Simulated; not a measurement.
# F6CrAg, r2SCAN: a self-consistent calculation at fixed positions

Program: an electronic-structure code (development build), plane waves with its own PAW datasets. The cell is a known structure type with other elements put in, at an estimated volume. It was generated, and needn't be a real material.

## Input

Lengths are in Å, energies in eV and positions fractional. Keys for the starting density, mixing and convergence are left out.

```yaml
crystal:
  lattice:
    - [5.010438, 0.0, 0.0]
    - [-2.505219, 4.339169, 0.0]
    - [0.0, -2.892776, 4.645989]
  atoms:
    - { symbol: F, position: [0.2385, 0.857, 0.7855] }
    - { symbol: F, position: [0.9285, 0.167, 0.7855] }
    - { symbol: F, position: [0.6185, 0.547, 0.7855] }
    - { symbol: F, position: [0.7615, 0.143, 0.2145] }
    - { symbol: F, position: [0.0715, 0.833, 0.2145] }
    - { symbol: F, position: [0.3815, 0.453, 0.2145] }
    - { symbol: Cr, position: [0.0, 0.0, 0.0] }
    - { symbol: Ag, position: [0.5, 0.0, 0.5] }
kpoints:
  mp_grid: { grid: [4, 5, 4], shift: [0.0, 0.0, 0.0] }
magnetization:
  spin_polarized: false
scf:
  occupations: { method: fermi_dirac }
  lower_state_search: "off"
hamiltonian:
  pseudopotentials: { kind: paw }
  xc: r2scan
basis:
  ecutwfc: 500
```

## Result

- Free energy: -15844.3137 eV per cell, -1980.5392 eV per atom (its zero depends on the PAW datasets)
- Energy extrapolated to zero smearing: -15844.1928 eV per cell
- Valence electrons: 75
- k-points at the start of the run: 42
- Spin: not polarised

Electrons near each atom are the smooth valence density's integral over a sphere (radii in Å: F 0.96, Cr 1.40, Ag 1.40). The spheres may overlap, only waves up to 11 Å⁻¹ are summed, and the values aren't ionic charges.

| Atom | Electrons |
|---|---|
| F 1 | 6.71 |
| F 2 | 6.71 |
| F 3 | 6.71 |
| F 4 | 6.71 |
| F 5 | 6.71 |
| F 6 | 6.71 |
| Cr 7 | 14.89 |
| Ag 8 | 17.94 |

Long-wave Fourier components of the smooth valence density, as its integral over the cell times exp(-iG·r), in electrons:

| h k l | d, Å | Re | Im |
|---|---|---|---|
| 0 0 1 | 4.646 | 4.02 | 0.00 |
| 1 0 0 | 4.143 | -1.33 | 0.00 |
| 1 -1 0 | 4.143 | -1.33 | 0.00 |
| 0 1 -1 | 4.143 | -1.33 | 0.00 |
| 0 1 0 | 3.683 | 26.2 | 0.00 |
| 1 0 -1 | 3.683 | 26.2 | 0.00 |
| 1 -1 1 | 3.683 | 26.2 | 0.00 |
| 1 0 1 | 2.717 | 19.6 | 0.00 |
| 1 -1 -1 | 2.717 | 19.6 | 0.00 |
| 0 1 -2 | 2.717 | 19.6 | 0.00 |
| 2 -1 0 | 2.505 | 4.66 | 0.00 |
| 1 1 -1 | 2.505 | 4.66 | 0.00 |
| 1 -2 1 | 2.505 | 4.66 | 0.00 |
| 0 1 1 | 2.345 | -4.22 | 0.00 |

This state isn't known to be the ground state.
